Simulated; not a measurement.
# Au, PBE: a self-consistent calculation at fixed positions

Program: an electronic-structure code (development build), plane waves with its own PAW datasets. The cell is a known structure type with other elements put in, at an estimated volume. It was generated, and needn't be a real material.

## Input

Lengths are in Å, energies in eV and positions fractional. Keys for the starting density, mixing and convergence are left out.

```yaml
crystal:
  lattice:
    - [0.0, 2.148986, 2.148986]
    - [2.148986, 0.0, 2.148986]
    - [2.148986, 2.148986, 0.0]
  atoms:
    - { symbol: Au, position: [0.0, 0.0, 0.0] }
kpoints:
  mp_grid: { grid: [7, 7, 7], shift: [0.0, 0.0, 0.0] }
magnetization:
  spin_polarized: false
scf:
  occupations: { method: cold, width: 0.0153 }
  lower_state_search: "off"
hamiltonian:
  pseudopotentials: { kind: paw }
  xc: pbe
basis:
  ecutwfc: 420
```

## Result

- Free energy: -13149.3068 eV per cell, -13149.3068 eV per atom (its zero depends on the PAW datasets)
- Energy extrapolated to zero smearing: -13149.3068 eV per cell
- Valence electrons: 19
- k-points at the start of the run: 20
- Spin: not polarised

Electrons near each atom are the smooth valence density's integral over a sphere (radii in Å: Au 1.40). The spheres may overlap, only waves up to 11 Å⁻¹ are summed, and the values aren't ionic charges.

| Atom | Electrons |
|---|---|
| Au 1 | 17.68 |

Long-wave Fourier components of the smooth valence density, as its integral over the cell times exp(-iG·r), in electrons:

| h k l | d, Å | Re | Im |
|---|---|---|---|
| 0 1 0 | 2.481 | 9.61 | 0.00 |
| 1 0 0 | 2.481 | 9.61 | 0.00 |
| 1 1 1 | 2.481 | 9.61 | 0.00 |
| 0 0 1 | 2.481 | 9.61 | 0.00 |
| 0 1 1 | 2.149 | 7.93 | 0.00 |
| 1 0 1 | 2.149 | 7.93 | 0.00 |
| 1 1 0 | 2.149 | 7.93 | 0.00 |
| 1 2 1 | 1.520 | 3.94 | 0.00 |
| 1 -1 0 | 1.520 | 3.94 | 0.00 |
| 2 1 1 | 1.520 | 3.94 | 0.00 |
| 0 1 -1 | 1.520 | 3.94 | 0.00 |
| 1 0 -1 | 1.520 | 3.94 | 0.00 |
| 1 1 2 | 1.520 | 3.94 | 0.00 |
| 0 2 1 | 1.296 | 2.35 | 0.00 |

This state isn't known to be the ground state.
